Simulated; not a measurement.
# Sn2Sb2S4Cl2, PBEsol: a self-consistent calculation at fixed positions

Program: an electronic-structure code (development build), plane waves with its own PAW datasets. The cell is a known structure type with other elements put in, at an estimated volume. It was generated, and needn't be a real material.

## Input

Lengths are in Å, energies in eV and positions fractional. Keys for the starting density, mixing and convergence are left out.

```yaml
crystal:
  lattice:
    - [6.021655, 0.0, 0.0]
    - [3.010828, -6.579972, 0.0]
    - [0.0, 0.0, -5.855074]
  atoms:
    - { symbol: Sn, position: [0.3812, 0.2376, 0.75] }
    - { symbol: Sn, position: [0.6188, 0.7624, 0.25] }
    - { symbol: Sb, position: [0.0795, 0.841, 0.75] }
    - { symbol: Sb, position: [0.9205, 0.159, 0.25] }
    - { symbol: S, position: [0.2183, 0.0, 0.0] }
    - { symbol: S, position: [0.7817, 0.0, 0.5] }
    - { symbol: S, position: [0.7817, 0.0, 0.0] }
    - { symbol: S, position: [0.2183, 0.0, 0.5] }
    - { symbol: Cl, position: [0.7458, 0.5084, 0.75] }
    - { symbol: Cl, position: [0.2542, 0.4916, 0.25] }
kpoints:
  mp_grid: { grid: [4, 3, 3], shift: [0.0, 0.0, 0.5] }
magnetization:
  spin_polarized: false
scf:
  occupations: { method: gaussian, width: 0.0617 }
  lower_state_search: "off"
hamiltonian:
  pseudopotentials: { kind: paw }
  xc: pbesol
basis:
  ecutwfc: 420
```

## Result

- Free energy: -30374.4694 eV per cell, -3037.4469 eV per atom (its zero depends on the PAW datasets)
- Energy extrapolated to zero smearing: -30374.4693 eV per cell
- Valence electrons: 96
- k-points at the start of the run: 14
- Spin: not polarised

Electrons near each atom are the smooth valence density's integral over a sphere (radii in Å: Sn 1.40, Sb 1.40, S 1.32, Cl 1.28). The spheres may overlap, only waves up to 11 Å⁻¹ are summed, and the values aren't ionic charges.

| Atom | Electrons |
|---|---|
| Sn 1 | 12.02 |
| Sn 2 | 12.02 |
| Sb 3 | 13.83 |
| Sb 4 | 13.83 |
| S 5 | 5.84 |
| S 6 | 5.84 |
| S 7 | 5.84 |
| S 8 | 5.84 |
| Cl 9 | 6.10 |
| Cl 10 | 6.10 |

Long-wave Fourier components of the smooth valence density, as its integral over the cell times exp(-iG·r), in electrons:

| h k l | d, Å | Re | Im |
|---|---|---|---|
| 0 1 0 | 6.580 | 23.7 | 0.00 |
| 1 0 0 | 5.476 | 8.32 | 0.00 |
| 1 1 0 | 5.476 | 8.32 | 0.00 |
| 0 1 1 | 4.374 | 1.21 | 0.00 |
| 0 1 -1 | 4.374 | -1.21 | 0.00 |
| 1 0 1 | 3.999 | 14.1 | 0.00 |
| 1 0 -1 | 3.999 | -14.1 | 0.00 |
| 1 1 1 | 3.999 | -14.1 | 0.00 |
| 1 1 -1 | 3.999 | 14.1 | 0.00 |
| 1 2 0 | 3.546 | 16.0 | 0.00 |
| 1 -1 0 | 3.546 | 16.0 | 0.00 |
| 0 2 0 | 3.290 | -4.86 | 0.00 |
| 1 2 1 | 3.033 | -37.7 | 0.00 |
| 1 2 -1 | 3.033 | 37.7 | 0.00 |

This state isn't known to be the ground state.
